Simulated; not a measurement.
# Ni5Nd2B4, a composed functional: a self-consistent calculation at fixed positions

Program: an electronic-structure code (development build), plane waves with its own PAW datasets. The cell is a slab in vacuum. It was generated, and needn't be a real material.

## Input

Lengths are in Å, energies in eV and positions fractional. Keys for the starting density, mixing and convergence are left out.

```yaml
crystal:
  lattice:
    - [5.459076, 0.0, 0.0]
    - [-0.381807, 6.115577, 0.0]
    - [0.0, 0.0, 19.71172555]
  atoms:
    - { symbol: Ni, position: [0.199959, 0.74026, 0.55138894] }
    - { symbol: Nd, position: [0.683335, 0.74263, 0.46275336] }
    - { symbol: Nd, position: [0.142832, 0.413517, 0.43121542] }
    - { symbol: Ni, position: [0.99341, 0.0998, 0.54388598] }
    - { symbol: Ni, position: [0.592057, 0.217683, 0.46340375] }
    - { symbol: Ni, position: [0.399915, 0.385011, 0.55384856] }
    - { symbol: Ni, position: [0.205587, 0.929587, 0.43352742] }
    - { symbol: B, position: [0.801896, 0.380552, 0.54053493] }
    - { symbol: B, position: [0.629901, 0.110452, 0.55964354] }
    - { symbol: B, position: [0.349195, 0.048533, 0.52202892] }
    - { symbol: B, position: [0.049237, 0.437517, 0.56878458] }
kpoints:
  mp_grid: { grid: [4, 3, 1], shift: [0.0, 0.5, 0.0] }
magnetization:
  spin_polarized: false
scf:
  occupations: { method: methfessel_paxton, width: 0.0163 }
hamiltonian:
  pseudopotentials: { kind: paw }
  xc: { exchange: r2scan, correlation: pbesol }
efield:
  axis: 3
  dipole_correction: true
  amplitude: 0.011
basis:
  ecutwfc: 500
```

## Result

- Free energy: -44577.9009 eV per cell, -4052.5364 eV per atom (its zero depends on the PAW datasets)
- Energy extrapolated to zero smearing: -44577.9009 eV per cell
- Valence electrons: 130
- k-points at the start of the run: 7
- Spin: not polarised

Electrons near each atom are the smooth valence density's integral over a sphere (radii in Å: Ni 1.38, Nd 1.40, B 1.15). The spheres may overlap, only waves up to 11 Å⁻¹ are summed, and the values aren't ionic charges.

| Atom | Electrons |
|---|---|
| Ni 1 | 17.70 |
| Nd 2 | 11.52 |
| Nd 3 | 11.57 |
| Ni 4 | 18.05 |
| Ni 5 | 18.02 |
| Ni 6 | 18.02 |
| Ni 7 | 17.58 |
| B 8 | 3.32 |
| B 9 | 2.97 |
| B 10 | 3.18 |
| B 11 | 3.20 |

Long-wave Fourier components of the smooth valence density, as the integral over the cell of the density times exp(-iG·r), in electrons:

| h k l | d, Å | Re | Im |
|---|---|---|---|
| 0 0 1 | 19.712 | -122 | -0.22 |
| 0 0 2 | 9.856 | 98.7 | -0.58 |
| 0 0 3 | 6.571 | -66.3 | 2.78 |
| 0 1 0 | 6.116 | 8.62 | -13.0 |
| 0 1 1 | 5.841 | -6.59 | 8.31 |
| 0 1 -1 | 5.841 | -10.3 | 16.6 |
| 1 0 0 | 5.449 | 1.22 | -28.6 |
| 1 0 1 | 5.252 | 1.20 | 27.3 |
| 1 0 -1 | 5.252 | -2.19 | 24.0 |
| 0 1 2 | 5.197 | 4.63 | -3.54 |
| 0 1 -2 | 5.197 | 11.1 | -18.6 |
| 0 0 4 | 4.928 | 31.0 | -5.93 |
| 1 0 2 | 4.768 | -5.55 | -21.3 |
| 1 0 -2 | 4.768 | 2.69 | -13.8 |

This state isn't known to be the ground state. Spin polarisation was switched off, and a magnetic state may lie much lower.
